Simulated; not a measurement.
# Sr3Cu2As4Na, a composed functional: a self-consistent calculation at fixed positions

Program: an electronic-structure code (development build), plane waves with its own PAW datasets. The cell is a crystal's, with a point defect. It was generated, and needn't be a real material.

## Input

Lengths are in Å, energies in eV and positions fractional. Keys for the starting density, mixing and convergence are left out.

```yaml
crystal:
  lattice:
    - [0.022251, 4.499276, -0.03816]
    - [8.500879, -2.207789, 0.07179]
    - [2.816892, 0.070425, -6.59304]
  atoms:
    - { symbol: Sr, position: [0.156097, 0.288389, 0.406426] }
    - { symbol: Sr, position: [0.887709, 0.715031, 0.597291] }
    - { symbol: Sr, position: [0.026597, 0.017827, 0.0126] }
    - { symbol: Cu, position: [0.350746, 0.645177, 0.957784] }
    - { symbol: Cu, position: [0.663182, 0.337509, 0.026386] }
    - { symbol: As, position: [0.246929, 0.413192, 0.83115] }
    - { symbol: As, position: [0.808474, 0.593899, 0.166324] }
    - { symbol: As, position: [0.530573, 0.984243, 0.669055] }
    - { symbol: As, position: [0.525201, 0.031699, 0.340405] }
    - { symbol: Na, position: [0.330586, 0.766336, 0.184479] }
kpoints:
  mp_grid: { grid: [4, 3, 3], shift: [0.0, 0.5, 0.0] }
magnetization:
  spin_polarized: false
scf:
  occupations: { method: fermi_dirac, width: 0.1254 }
  lower_state_search: "off"
hamiltonian:
  pseudopotentials: { kind: paw }
  xc: { exchange: r2scan, correlation: pbe }
basis:
  ecutwfc: 500
```

## Result

- Free energy: -44876.5459 eV per cell, -4487.6546 eV per atom (its zero depends on the PAW datasets)
- Energy extrapolated to zero smearing: -44876.4657 eV per cell
- Valence electrons: 137
- k-points at the start of the run: 19
- Spin: not polarised

Electrons near each atom are the smooth valence density's integral over a sphere (radii in Å: Sr 1.40, Cu 1.40, As 1.40, Na 1.40). The spheres may overlap, only waves up to 11 Å⁻¹ are summed, and the values aren't ionic charges.

| Atom | Electrons |
|---|---|
| Sr 1 | 7.95 |
| Sr 2 | 7.97 |
| Sr 3 | 8.01 |
| Cu 4 | 18.46 |
| Cu 5 | 18.32 |
| As 6 | 14.10 |
| As 7 | 14.13 |
| As 8 | 14.21 |
| As 9 | 14.29 |
| Na 10 | 8.65 |

Long-wave Fourier components of the smooth valence density, as its integral over the cell times exp(-iG·r), in electrons:

| h k l | d, Å | Re | Im |
|---|---|---|---|
| 0 1 0 | 7.848 | -11.2 | 5.46 |
| 0 0 1 | 6.610 | 32.4 | -5.71 |
| 0 1 1 | 6.428 | -31.9 | -0.21 |
| 1 0 0 | 4.327 | -26.5 | -4.54 |
| 1 -1 0 | 4.322 | -20.2 | 4.44 |
| 0 1 -1 | 4.301 | -34.1 | 4.28 |
| 0 2 1 | 4.153 | -19.8 | 6.95 |
| 0 2 0 | 3.924 | 8.70 | -3.56 |
| 1 0 1 | 3.844 | 8.73 | -5.23 |
| 1 -1 -1 | 3.776 | 22.2 | -7.81 |
| 0 1 2 | 3.582 | 4.81 | -10.5 |
| 1 -1 1 | 3.476 | -18.0 | 7.88 |
| 1 0 -1 | 3.432 | -18.8 | -2.45 |
| 1 1 1 | 3.428 | 30.5 | -6.95 |

This state isn't known to be the ground state.
